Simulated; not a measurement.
# Tl3Tm, a composed functional +U: a self-consistent calculation at fixed positions

Program: an electronic-structure code (development build), plane waves with its own PAW datasets. The cell is a crystal's, with a point defect. It was generated, and needn't be a real material.

## Input

Lengths are in Å, energies in eV and positions fractional. Keys for the starting density, mixing and convergence are left out.

```yaml
crystal:
  lattice:
    - [4.597679, -0.147081, 0.045608]
    - [-0.147081, 4.574444, -0.162758]
    - [0.045608, -0.162758, 4.48443]
  atoms:
    - { symbol: Tl, position: [0.021847, 0.502723, 0.488925] }
    - { symbol: Tl, position: [0.498596, 0.994648, 0.482578] }
    - { symbol: Tm, position: [0.497449, 0.500222, 0.021256] }
    - { symbol: Tl, position: [0.000222, 0.984722, 0.995837] }
kpoints:
  mp_grid: { grid: [4, 4, 4], shift: [0.0, 0.5, 0.5] }
magnetization:
  spin_polarized: false
scf:
  occupations: { method: fermi_dirac, width: 0.0182 }
hamiltonian:
  pseudopotentials: { kind: paw }
  xc:
    exchange: { pbe: { weight: 1.0, kappa: 0.683, mu: 0.1224 } }
    correlation: pbesol
  hubbard: { projectors: atomic, sites: [{ species: Tm, l: f, u_eff: 2.8 }] }
basis:
  ecutwfc: 420
```

## Result

- Free energy: -46668.1238 eV per cell, -11667.0309 eV per atom (its zero depends on the PAW datasets)
- Energy extrapolated to zero smearing: -46668.1189 eV per cell
- Valence electrons: 62
- k-points at the start of the run: 32
- Spin: not polarised

Electrons near each atom are the smooth valence density's integral over a sphere (radii in Å: Tl 1.40, Tm 1.40). The spheres may overlap, only waves up to 11 Å⁻¹ are summed, and the values aren't ionic charges.

| Atom | Electrons |
|---|---|
| Tl 1 | 11.42 |
| Tl 2 | 11.43 |
| Tm 3 | 21.00 |
| Tl 4 | 11.41 |

Eigenvalues of the Hubbard occupation matrices (for one spin):

- Tm 3 4f: 0.55 0.97 0.97 0.99 0.99 0.99 0.99

Long-wave Fourier components of the smooth valence density, as its integral over the cell times exp(-iG·r), in electrons:

| h k l | d, Å | Re | Im |
|---|---|---|---|
| 1 0 0 | 4.590 | -9.53 | -1.73 |
| 0 1 0 | 4.559 | -9.46 | 1.44 |
| 0 0 1 | 4.475 | 9.30 | -4.00 |
| 1 -1 0 | 3.342 | 9.09 | 0.68 |
| 0 1 -1 | 3.313 | -8.92 | -1.76 |
| 1 0 1 | 3.231 | -8.91 | 3.51 |
| 1 0 -1 | 3.178 | -8.64 | -1.89 |
| 1 1 0 | 3.137 | 8.98 | 1.73 |
| 0 1 1 | 3.086 | -8.73 | 2.41 |
| 1 -1 1 | 2.764 | 33.7 | -1.98 |
| 1 1 -1 | 2.615 | 31.7 | 0.85 |
| 1 -1 -1 | 2.599 | 31.4 | -0.41 |
| 1 1 1 | 2.525 | 30.5 | -0.64 |
| 2 0 0 | 2.295 | 27.4 | -0.80 |

This state isn't known to be the ground state.
